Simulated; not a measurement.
# Tb2P2O8, PBE: a self-consistent calculation at fixed positions

Program: an electronic-structure code (development build), plane waves with its own PAW datasets. The cell is disordered. It was generated, and needn't be a real material.

## Input

Lengths are in Å, energies in eV and positions fractional. Keys for the starting density, mixing and convergence are left out.

```yaml
crystal:
  lattice:
    - [5.765264, 0.394501, 1.686101]
    - [-0.489061, 5.637042, 0.030617]
    - [-0.673765, 0.205808, 4.855973]
  atoms:
    - { symbol: Tb, position: [0.941496, 0.315454, 0.982392] }
    - { symbol: Tb, position: [0.462778, 0.630035, 0.852357] }
    - { symbol: P, position: [0.170604, 0.511503, 0.427916] }
    - { symbol: P, position: [0.14953, 0.908607, 0.237679] }
    - { symbol: O, position: [0.699719, 0.304855, 0.556687] }
    - { symbol: O, position: [0.891471, 0.055069, 0.5146] }
    - { symbol: O, position: [0.212471, 0.139635, 0.548007] }
    - { symbol: O, position: [0.580333, 0.019463, 0.10579] }
    - { symbol: O, position: [0.826183, 0.830673, 0.135971] }
    - { symbol: O, position: [0.805769, 0.600263, 0.420971] }
    - { symbol: O, position: [0.448935, 0.783081, 0.346205] }
    - { symbol: O, position: [0.581344, 0.018381, 0.502297] }
kpoints:
  mp_grid: { grid: [3, 3, 4], shift: [0.5, 0.5, 0.5] }
magnetization:
  spin_polarized: false
scf:
  occupations: { method: fermi_dirac }
  lower_state_search: "off"
hamiltonian:
  pseudopotentials: { kind: paw }
  xc: pbe
basis:
  ecutwfc: 420
```

## Result

- Free energy: -25907.0500 eV per cell, -2158.9208 eV per atom (its zero depends on the PAW datasets)
- Energy extrapolated to zero smearing: -25906.1587 eV per cell
- Valence electrons: 96
- k-points at the start of the run: 18
- Spin: not polarised

Electrons near each atom are the smooth valence density's integral over a sphere (radii in Å: Tb 1.40, P 1.39, O 0.95). The spheres may overlap, only waves up to 11 Å⁻¹ are summed, and the values aren't ionic charges.

| Atom | Electrons |
|---|---|
| Tb 1 | 16.72 |
| Tb 2 | 16.73 |
| P 3 | 4.40 |
| P 4 | 4.49 |
| O 5 | 5.40 |
| O 6 | 5.36 |
| O 7 | 5.41 |
| O 8 | 5.35 |
| O 9 | 5.39 |
| O 10 | 5.38 |
| O 11 | 5.50 |
| O 12 | 5.30 |

Long-wave Fourier components of the smooth valence density, as its integral over the cell times exp(-iG·r), in electrons:

| h k l | d, Å | Re | Im |
|---|---|---|---|
| 1 0 0 | 5.951 | -3.18 | 12.8 |
| 0 1 0 | 5.647 | -0.77 | 0.09 |
| 0 0 1 | 4.843 | 0.68 | -1.01 |
| 1 -1 0 | 4.148 | -6.51 | 24.4 |
| 1 0 1 | 4.066 | 7.89 | -6.19 |
| 1 1 0 | 4.046 | 4.59 | -20.2 |
| 0 1 1 | 3.794 | -4.87 | -10.9 |
| 0 1 -1 | 3.568 | -16.3 | 12.0 |
| 1 0 -1 | 3.508 | -0.47 | 7.45 |
| 1 1 1 | 3.356 | 10.3 | 4.14 |
| 1 -1 1 | 3.246 | -10.1 | 20.4 |
| 1 -1 -1 | 3.063 | 3.90 | 10.3 |
| 2 0 0 | 2.976 | 13.3 | 11.3 |
| 1 1 -1 | 2.903 | -4.45 | -20.6 |

This state isn't known to be the ground state.
